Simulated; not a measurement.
# Al2Ag2Te4, RPBE with spin-orbit coupling: a self-consistent calculation at fixed positions

Program: an electronic-structure code (development build), plane waves with its own PAW datasets. The cell is strained, with displaced atoms. It was generated, and needn't be a real material.

## Input

Lengths are in Å, energies in eV and positions fractional. Keys for the starting density, mixing and convergence are left out.

```yaml
crystal:
  lattice:
    - [-0.039242, 6.178154, 0.047994]
    - [6.268883, -0.039242, 0.01571]
    - [3.100061, 3.024366, -5.848881]
  atoms:
    - { symbol: Al, position: [0.498543, 0.48769, 0.001376] }
    - { symbol: Al, position: [0.253169, 0.74038, 0.497864] }
    - { symbol: Ag, position: [0.000423, 0.987081, 0.003795] }
    - { symbol: Ag, position: [0.761569, 0.252956, 0.491466] }
    - { symbol: Te, position: [0.375546, 0.388645, 0.746175] }
    - { symbol: Te, position: [0.627225, 0.133272, 0.236893] }
    - { symbol: Te, position: [0.877094, 0.859539, 0.758155] }
    - { symbol: Te, position: [0.136425, 0.633308, 0.253222] }
kpoints:
  mp_grid: { grid: [3, 3, 3], shift: [0.0, 0.5, 0.0] }
magnetization:
  noncollinear: true
  spin_orbit: true
scf:
  occupations: { method: fermi_dirac }
hamiltonian:
  pseudopotentials: { kind: paw_fr }
  xc: rpbe
basis:
  ecutwfc: 420
```

## Result

- Free energy: -44250.9673 eV per cell, -5531.3709 eV per atom (its zero depends on the PAW datasets)
- Energy extrapolated to zero smearing: -44250.9673 eV per cell
- Valence electrons: 108
- k-points at the start of the run: 14
- Spin: spinor wavefunctions, with every site's spin moment under 0.01 μB

Electrons near each atom are the smooth valence density's integral over a sphere (radii in Å: Al 1.40, Ag 1.40, Te 1.40). The spheres may overlap, only waves up to 11 Å⁻¹ are summed, and the values aren't ionic charges.

| Atom | Electrons |
|---|---|
| Al 1 | 2.13 |
| Al 2 | 2.16 |
| Ag 3 | 18.24 |
| Ag 4 | 18.16 |
| Te 5 | 14.29 |
| Te 6 | 14.28 |
| Te 7 | 14.27 |
| Te 8 | 14.32 |

Long-wave Fourier components of the smooth valence density, as the integral over the cell of the density times exp(-iG·r), in electrons:

| h k l | d, Å | Re | Im |
|---|---|---|---|
| 0 0 1 | 5.880 | 1.23 | -1.31 |
| 0 1 0 | 5.544 | 12.7 | -12.0 |
| 0 1 1 | 5.520 | 14.3 | 13.7 |
| 1 0 0 | 5.504 | 15.6 | 14.2 |
| 1 0 1 | 5.434 | 13.9 | -13.0 |
| 1 -1 0 | 4.428 | -0.15 | -1.02 |
| 1 1 1 | 4.372 | -0.13 | 0.29 |
| 1 -1 -1 | 3.550 | 29.2 | -45.4 |
| 1 1 0 | 3.533 | 31.7 | 42.6 |
| 1 -1 1 | 3.525 | 29.3 | 40.8 |
| 1 1 2 | 3.484 | 28.1 | -41.4 |
| 1 0 -1 | 3.333 | 11.4 | -11.7 |
| 0 1 -1 | 3.331 | 16.4 | 15.4 |
| 0 1 2 | 3.316 | 12.8 | -14.2 |

This state isn't known to be the ground state.
